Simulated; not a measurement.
# Pb, PBE with spin-orbit coupling: a self-consistent calculation at fixed positions

Program: an electronic-structure code (development build), plane waves with its own PAW datasets. The cell is a known structure type with other elements put in, at an estimated volume. It was generated, and needn't be a real material.

## Input

Lengths are in Å, energies in eV and positions fractional. Keys for the starting density, mixing and convergence are left out.

```yaml
crystal:
  lattice:
    - [1.823324, 1.052698, 2.349547]
    - [-1.823324, 1.052698, 2.349547]
    - [0.0, -2.105396, 2.349547]
  atoms:
    - { symbol: Pb, position: [0.0, 0.0, 0.0] }
kpoints:
  mp_grid: { grid: [6, 6, 6], shift: [0.0, 0.0, 0.0] }
magnetization:
  noncollinear: true
  spin_orbit: true
scf:
  occupations: { method: fermi_dirac }
hamiltonian:
  pseudopotentials: { kind: paw_fr }
  xc: pbe
basis:
  ecutwfc: 420
```

## Result

- Free energy: -11944.8597 eV per cell, -11944.8597 eV per atom (its zero depends on the PAW datasets)
- Energy extrapolated to zero smearing: -11944.8490 eV per cell
- Valence electrons: 14
- k-points at the start of the run: 32
- Spin: spinor wavefunctions, with every site's spin moment under 0.01 μB

Electrons near each atom are the smooth valence density's integral over a sphere (radii in Å: Pb 1.40). The spheres may overlap, only waves up to 11 Å⁻¹ are summed, and the values aren't ionic charges.

| Atom | Electrons |
|---|---|
| Pb 1 | 12.11 |

Long-wave Fourier components of the smooth valence density, as its integral over the cell times exp(-iG·r), in electrons:

| h k l | d, Å | Re | Im |
|---|---|---|---|
| 0 0 1 | 2.882 | 7.16 | 0.00 |
| 0 1 0 | 2.882 | 7.16 | 0.00 |
| 1 0 0 | 2.882 | 7.16 | 0.00 |
| 0 1 1 | 2.352 | 5.51 | 0.00 |
| 1 0 1 | 2.352 | 5.51 | 0.00 |
| 1 1 0 | 2.352 | 5.51 | 0.00 |
| 1 1 1 | 2.349 | 5.49 | 0.00 |
| 1 -1 0 | 1.823 | 3.57 | 0.00 |
| 0 1 -1 | 1.823 | 3.57 | 0.00 |
| 1 0 -1 | 1.823 | 3.57 | 0.00 |
| 1 -1 1 | 1.541 | 2.40 | 0.00 |
| 1 -1 -1 | 1.541 | 2.40 | 0.00 |
| 1 1 -1 | 1.541 | 2.40 | 0.00 |
| 1 1 2 | 1.539 | 2.40 | 0.00 |

This state isn't known to be the ground state.
